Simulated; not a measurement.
# SbS4Cu3, r2SCAN: a self-consistent calculation at fixed positions

Program: an electronic-structure code (development build), plane waves with its own PAW datasets. The cell is strained, with displaced atoms. It was generated, and needn't be a real material.

## Input

Lengths are in Å, energies in eV and positions fractional. Keys for the starting density, mixing and convergence are left out.

```yaml
crystal:
  lattice:
    - [-0.056085, 5.40886, 0.015099]
    - [5.36693, -0.056085, -0.029529]
    - [2.684952, 2.661289, -5.417391]
  atoms:
    - { symbol: Sb, position: [0.997269, 0.009088, 0.998729] }
    - { symbol: S, position: [0.37311, 0.369654, 0.749854] }
    - { symbol: S, position: [0.616221, 0.123001, 0.257951] }
    - { symbol: S, position: [0.876293, 0.875693, 0.741558] }
    - { symbol: S, position: [0.135738, 0.626324, 0.246231] }
    - { symbol: Cu, position: [0.758936, 0.245564, 0.497872] }
    - { symbol: Cu, position: [0.262193, 0.754395, 0.498542] }
    - { symbol: Cu, position: [0.517274, 0.502969, 0.994271] }
kpoints:
  mp_grid: { grid: [4, 4, 4], shift: [0.5, 0.0, 0.5] }
magnetization:
  spin_polarized: true
scf:
  occupations: { method: fermi_dirac, width: 0.0712 }
hamiltonian:
  pseudopotentials: { kind: paw }
  xc: r2scan
basis:
  ecutwfc: 500
```

## Result

- Free energy: -30018.3311 eV per cell, -3752.2914 eV per atom (its zero depends on the PAW datasets)
- Energy extrapolated to zero smearing: -30018.3300 eV per cell
- Valence electrons: 96
- k-points at the start of the run: 32
- Spin: collinear, with every site's spin moment under 0.01 μB

Electrons near each atom are the smooth valence density's integral over a sphere (radii in Å: Sb 1.40, S 1.32, Cu 1.40). The spheres may overlap, only waves up to 11 Å⁻¹ are summed, and the values aren't ionic charges.

| Atom | Electrons |
|---|---|
| Sb 1 | 13.31 |
| S 2 | 5.52 |
| S 3 | 5.50 |
| S 4 | 5.49 |
| S 5 | 5.44 |
| Cu 6 | 18.68 |
| Cu 7 | 18.72 |
| Cu 8 | 18.67 |

Long-wave Fourier components of the smooth valence density, as the integral over the cell of the density times exp(-iG·r), in electrons:

| h k l | d, Å | Re | Im |
|---|---|---|---|
| 0 0 1 | 5.410 | -5.47 | 0.32 |
| 1 0 0 | 4.848 | -5.84 | 1.61 |
| 0 1 1 | 4.828 | -6.51 | -0.74 |
| 1 0 1 | 4.827 | -5.08 | 1.54 |
| 0 1 0 | 4.787 | -4.19 | -0.38 |
| 1 -1 0 | 3.849 | -5.72 | 1.43 |
| 1 1 1 | 3.770 | -5.73 | -0.47 |
| 1 -1 -1 | 3.154 | 53.4 | -15.0 |
| 1 -1 1 | 3.119 | 53.5 | 9.46 |
| 1 1 2 | 3.099 | 53.5 | -13.4 |
| 1 1 0 | 3.087 | 52.9 | 6.75 |
| 0 1 2 | 3.009 | -4.61 | -1.01 |
| 1 0 -1 | 3.008 | -5.34 | 1.69 |
| 1 0 2 | 2.993 | -6.22 | 0.66 |

This state isn't known to be the ground state.
